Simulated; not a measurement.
# Sr2Au2Bi2, a composed functional: a self-consistent calculation at fixed positions

Program: an electronic-structure code (development build), plane waves with its own PAW datasets. The cell is disordered. It was generated, and needn't be a real material.

## Input

Lengths are in Å, energies in eV and positions fractional. Keys for the starting density, mixing and convergence are left out.

```yaml
crystal:
  lattice:
    - [5.880857, -0.30819, -0.005883]
    - [0.570286, 6.171559, -0.098375]
    - [-0.517367, -0.212609, 5.451633]
  atoms:
    - { symbol: Sr, position: [0.481951, 0.962551, 0.186202] }
    - { symbol: Sr, position: [0.605743, 0.433276, 0.871661] }
    - { symbol: Au, position: [0.318195, 0.46094, 0.346581] }
    - { symbol: Au, position: [0.020021, 0.837296, 0.859282] }
    - { symbol: Bi, position: [0.996003, 0.10894, 0.424122] }
    - { symbol: Bi, position: [0.851093, 0.597093, 0.408201] }
kpoints:
  mp_grid: { grid: [3, 3, 4], shift: [0.0, 0.5, 0.5] }
magnetization:
  spin_polarized: false
scf:
  occupations: { method: fermi_dirac }
  lower_state_search: "off"
hamiltonian:
  pseudopotentials: { kind: paw }
  xc: { exchange: r2scan, correlation: pbesol }
basis:
  ecutwfc: 500
```

## Result

- Free energy: -58331.6295 eV per cell, -9721.9383 eV per atom (its zero depends on the PAW datasets)
- Energy extrapolated to zero smearing: -58331.5910 eV per cell
- Valence electrons: 88
- k-points at the start of the run: 18
- Spin: not polarised

Electrons near each atom are the smooth valence density's integral over a sphere (radii in Å: Sr 1.40, Au 1.40, Bi 1.40). The spheres may overlap, only waves up to 11 Å⁻¹ are summed, and the values aren't ionic charges.

| Atom | Electrons |
|---|---|
| Sr 1 | 8.03 |
| Sr 2 | 8.01 |
| Au 3 | 17.84 |
| Au 4 | 17.76 |
| Bi 5 | 12.85 |
| Bi 6 | 12.93 |

Long-wave Fourier components of the smooth valence density, as the integral over the cell of the density times exp(-iG·r), in electrons:

| h k l | d, Å | Re | Im |
|---|---|---|---|
| 0 1 0 | 6.183 | -7.70 | 8.24 |
| 1 0 0 | 5.860 | 15.8 | -3.09 |
| 0 0 1 | 5.447 | -11.8 | -14.5 |
| 1 1 0 | 4.327 | 10.7 | 12.5 |
| 0 1 -1 | 4.214 | 20.8 | 0.92 |
| 1 0 -1 | 4.184 | 0.80 | -9.02 |
| 1 -1 0 | 4.182 | 19.8 | -10.4 |
| 0 1 1 | 3.971 | 2.04 | 18.3 |
| 1 0 1 | 3.820 | -14.5 | 11.5 |
| 1 1 -1 | 3.584 | 8.71 | -9.44 |
| 1 -1 -1 | 3.357 | -26.3 | -14.7 |
| 1 -1 1 | 3.279 | 11.5 | -12.7 |
| 1 1 1 | 3.221 | 3.99 | 17.9 |
| 0 2 0 | 3.091 | 17.1 | 6.35 |

This state isn't known to be the ground state.
